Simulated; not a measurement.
# Yb2P2O8, r2SCAN: a self-consistent calculation at fixed positions

Program: an electronic-structure code (development build), plane waves with its own PAW datasets. The cell is strained, with displaced atoms. It was generated, and needn't be a real material.

## Input

Lengths are in Å, energies in eV and positions fractional. Keys for the starting density, mixing and convergence are left out.

```yaml
crystal:
  lattice:
    - [-3.430182, 3.357149, 3.153256]
    - [3.323349, -3.296549, 2.962088]
    - [3.52856, 3.394926, -3.084065]
  atoms:
    - { symbol: Yb, position: [0.814336, 0.065973, 0.718363] }
    - { symbol: Yb, position: [0.10983, 0.922878, 0.25167] }
    - { symbol: P, position: [0.616744, 0.394925, 0.248926] }
    - { symbol: P, position: [0.366752, 0.622236, 0.743744] }
    - { symbol: O, position: [0.281328, 0.197057, 0.031721] }
    - { symbol: O, position: [0.240033, 0.66511, 0.953818] }
    - { symbol: O, position: [0.668319, 0.282784, 0.469801] }
    - { symbol: O, position: [0.225683, 0.264531, 0.571524] }
    - { symbol: O, position: [0.731566, 0.800168, 0.96724] }
    - { symbol: O, position: [0.804582, 0.731323, 0.427296] }
    - { symbol: O, position: [0.326252, 0.761778, 0.548286] }
    - { symbol: O, position: [0.81677, 0.395753, 0.113725] }
kpoints:
  mp_grid: { grid: [4, 4, 4], shift: [0.5, 0.5, 0.5] }
magnetization:
  spin_polarized: false
scf:
  occupations: { method: fermi_dirac }
  lower_state_search: standard
hamiltonian:
  pseudopotentials: { kind: paw }
  xc: r2scan
basis:
  ecutwfc: 500
```

## Result

- Free energy: -33690.2092 eV per cell, -2807.5174 eV per atom (its zero depends on the PAW datasets)
- Energy extrapolated to zero smearing: -33689.9452 eV per cell
- Valence electrons: 106
- k-points at the start of the run: 32
- Spin: not polarised

Electrons near each atom are the smooth valence density's integral over a sphere (radii in Å: Yb 1.40, P 1.39, O 0.95). The spheres may overlap, only waves up to 11 Å⁻¹ are summed, and the values aren't ionic charges.

| Atom | Electrons |
|---|---|
| Yb 1 | 22.03 |
| Yb 2 | 22.45 |
| P 3 | 9.35 |
| P 4 | 8.14 |
| O 5 | 5.88 |
| O 6 | 5.80 |
| O 7 | 5.90 |
| O 8 | 5.92 |
| O 9 | 5.87 |
| O 10 | 6.02 |
| O 11 | 5.92 |
| O 12 | 5.87 |

Long-wave Fourier components of the smooth valence density, as its integral over the cell times exp(-iG·r), in electrons:

| h k l | d, Å | Re | Im |
|---|---|---|---|
| 0 0 1 | 4.879 | -4.54 | -1.85 |
| 1 -1 0 | 4.737 | 8.85 | -1.64 |
| 1 0 -1 | 4.642 | 18.1 | 4.77 |
| 1 0 0 | 4.578 | 17.3 | 4.67 |
| 0 1 -1 | 4.484 | -14.2 | 0.64 |
| 0 1 0 | 4.481 | 25.6 | 2.88 |
| 1 -1 -1 | 3.423 | 43.4 | 5.01 |
| 1 -1 1 | 3.374 | -41.7 | -7.38 |
| 1 1 -1 | 3.056 | 10.2 | 1.10 |
| 1 0 -2 | 2.783 | -17.5 | -3.53 |
| 2 -1 -1 | 2.751 | 10.7 | 8.99 |
| 1 0 1 | 2.741 | -13.5 | -11.0 |
| 0 1 -2 | 2.735 | -12.9 | 4.26 |
| 0 1 1 | 2.733 | 5.45 | 4.97 |

This state isn't known to be the ground state.
